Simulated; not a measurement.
# Zr2Pd, PBE with spin-orbit coupling: a self-consistent calculation at fixed positions

Program: an electronic-structure code (development build), plane waves with its own PAW datasets. The cell is strained, with displaced atoms. It was generated, and needn't be a real material.

## Input

Lengths are in Å, energies in eV and positions fractional. Keys for the starting density, mixing and convergence are left out.

```yaml
crystal:
  lattice:
    - [0.020024, 3.276792, -0.001899]
    - [3.338445, 0.020024, 0.011799]
    - [1.659814, 1.651534, -5.41769]
  atoms:
    - { symbol: Zr, position: [0.326853, 0.390886, 0.325109] }
    - { symbol: Zr, position: [0.656451, 0.655207, 0.641699] }
    - { symbol: Pd, position: [0.045404, 0.018973, 0.995203], spin: 1, spin_axis: [0.28123, 0.27982, -0.91794] }
kpoints:
  mp_grid: { grid: [6, 6, 4], shift: [0.0, 0.5, 0.0] }
magnetization:
  noncollinear: true
  spin_orbit: true
scf:
  occupations: { method: cold, width: 0.1951 }
hamiltonian:
  pseudopotentials: { kind: paw_fr }
  xc: pbe
basis:
  ecutwfc: 420
```

## Result

- Free energy: -15345.0071 eV per cell, -5115.0024 eV per atom (its zero depends on the PAW datasets)
- Energy extrapolated to zero smearing: -15345.0083 eV per cell
- Valence electrons: 42
- k-points at the start of the run: 144
- Spin: spinor wavefunctions, with every site's spin moment under 0.01 μB

Electrons near each atom are the smooth valence density's integral over a sphere (radii in Å: Zr 1.40, Pd 1.40). The spheres may overlap, only waves up to 11 Å⁻¹ are summed, and the values aren't ionic charges.

| Atom | Electrons |
|---|---|
| Zr 1 | 10.20 |
| Zr 2 | 10.18 |
| Pd 3 | 17.28 |

Long-wave Fourier components of the smooth valence density, as the integral over the cell of the density times exp(-iG·r), in electrons:

| h k l | d, Å | Re | Im |
|---|---|---|---|
| 0 0 1 | 5.423 | 5.34 | -0.61 |
| 0 1 0 | 3.197 | 3.69 | -0.22 |
| 0 1 1 | 3.184 | 9.00 | -0.95 |
| 1 0 1 | 3.138 | 6.25 | -3.92 |
| 1 0 0 | 3.135 | 5.26 | -3.75 |
| 0 0 2 | 2.711 | 6.59 | -0.23 |
| 0 1 -1 | 2.461 | 18.2 | -3.64 |
| 0 1 2 | 2.444 | 18.0 | -0.02 |
| 1 0 2 | 2.429 | 17.8 | 0.15 |
| 1 0 -1 | 2.426 | 17.8 | -3.40 |
| 1 1 1 | 2.353 | 16.5 | -3.25 |
| 1 -1 0 | 2.324 | 16.8 | 0.08 |
| 1 1 0 | 2.162 | 5.48 | -3.03 |
| 1 1 2 | 2.155 | 2.34 | -3.39 |

This state isn't known to be the ground state.
